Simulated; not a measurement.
# Ti4C4O12, PBE +U: a self-consistent calculation at fixed positions

Program: an electronic-structure code (development build), plane waves with its own PAW datasets. The cell is a known structure type with other elements put in, at an estimated volume. It was generated, and needn't be a real material.

## Input

Lengths are in Å, energies in eV and positions fractional. Keys for the starting density, mixing and convergence are left out.

```yaml
crystal:
  lattice:
    - [4.66931106, 0.0, 0.0]
    - [-2.33465603, 4.04374336, 0.0]
    - [0.0, -5.39164978, 9.46412563]
  atoms:
    - { symbol: Ti, position: [0.0, 0.0, 0.0], spin: 1.0 }
    - { symbol: Ti, position: [0.0, 0.0, 0.5], spin: 1.0 }
    - { symbol: Ti, position: [0.5, 0.0, 0.25], spin: -1.0 }
    - { symbol: Ti, position: [0.5, 0.0, 0.75], spin: -1.0 }
    - { symbol: C, position: [0.25, 0.5, 0.375] }
    - { symbol: C, position: [0.25, 0.5, 0.875] }
    - { symbol: C, position: [0.75, 0.5, 0.125] }
    - { symbol: C, position: [0.75, 0.5, 0.625] }
    - { symbol: O, position: [0.5295, 0.5, 0.375] }
    - { symbol: O, position: [0.5295, 0.5, 0.875] }
    - { symbol: O, position: [0.25, 0.7795, 0.375] }
    - { symbol: O, position: [0.25, 0.7795, 0.875] }
    - { symbol: O, position: [0.9705, 0.2205, 0.375] }
    - { symbol: O, position: [0.9705, 0.2205, 0.875] }
    - { symbol: O, position: [0.4705, 0.5, 0.125] }
    - { symbol: O, position: [0.4705, 0.5, 0.625] }
    - { symbol: O, position: [0.75, 0.2205, 0.125] }
    - { symbol: O, position: [0.75, 0.2205, 0.625] }
    - { symbol: O, position: [0.0295, 0.7795, 0.125] }
    - { symbol: O, position: [0.0295, 0.7795, 0.625] }
kpoints:
  mp_grid: { grid: [5, 5, 2], shift: [0.0, 0.5, 0.5] }
magnetization:
  spin_polarized: true
scf:
  occupations: { method: fermi_dirac }
hamiltonian:
  pseudopotentials: { kind: paw }
  xc: pbe
  hubbard:
    projectors: all-electron-ortho-atomic
    sites: [{ species: Ti, l: d, u_eff: 3.8 }]
basis:
  ecutwfc: 420
```

## Result

- Free energy: -17806.3630 eV per cell, -890.3181 eV per atom (its zero depends on the PAW datasets)
- Energy extrapolated to zero smearing: -17806.3621 eV per cell
- Valence electrons: 136
- k-points at the start of the run: 25
- Spin: collinear
- Total spin moment of the cell: about 0.0 μB

Electrons near each atom are the smooth valence density's integral over a sphere (radii in Å: Ti 1.40, C 1.06, O 0.95). The spheres may overlap, only waves up to 11 Å⁻¹ are summed, and the values aren't ionic charges. The spin moments are the program's own, from other spheres that don't overlap.

| Atom | Electrons | Spin moment, μB |
|---|---|---|
| Ti 1 | 11.50 | 1.29 |
| Ti 2 | 11.50 | 1.29 |
| Ti 3 | 11.50 | -1.29 |
| Ti 4 | 11.50 | -1.29 |
| C 5 | 5.76 | 0.00 |
| C 6 | 5.76 | 0.00 |
| C 7 | 5.76 | 0.00 |
| C 8 | 5.76 | 0.00 |
| O 9 | 6.03 | 0.00 |
| O 10 | 6.03 | 0.00 |
| O 11 | 6.03 | 0.00 |
| O 12 | 6.03 | 0.00 |
| O 13 | 6.03 | 0.00 |
| O 14 | 6.03 | 0.00 |
| O 15 | 6.03 | 0.00 |
| O 16 | 6.03 | 0.00 |
| O 17 | 6.03 | 0.00 |
| O 18 | 6.03 | 0.00 |
| O 19 | 6.03 | 0.00 |
| O 20 | 6.03 | 0.00 |

Long-wave Fourier components of the smooth valence density, as its integral over the cell times exp(-iG·r), in electrons:

| h k l | d, Å | Re | Im |
|---|---|---|---|
| 0 1 0 | 3.514 | 11.3 | 0.00 |
| 1 0 -2 | 3.514 | 11.3 | 0.00 |
| 1 -1 2 | 3.514 | 11.3 | 0.00 |
| 0 1 -4 | 2.667 | 44.5 | 0.00 |
| 1 0 2 | 2.667 | 44.5 | 0.00 |
| 1 -1 -2 | 2.667 | 44.5 | 0.00 |
| 0 0 4 | 2.366 | -26.1 | 0.00 |
| 2 -1 0 | 2.335 | 9.92 | 0.00 |
| 1 -2 2 | 2.335 | 9.92 | 0.00 |
| 1 1 -2 | 2.335 | 9.92 | 0.00 |
| 2 -1 2 | 2.094 | -30.1 | 0.00 |
| 1 1 0 | 2.094 | 30.1 | 0.00 |
| 1 -2 0 | 2.094 | -30.1 | 0.00 |
| 2 -1 -2 | 2.094 | 30.1 | 0.00 |

This state isn't known to be the ground state.
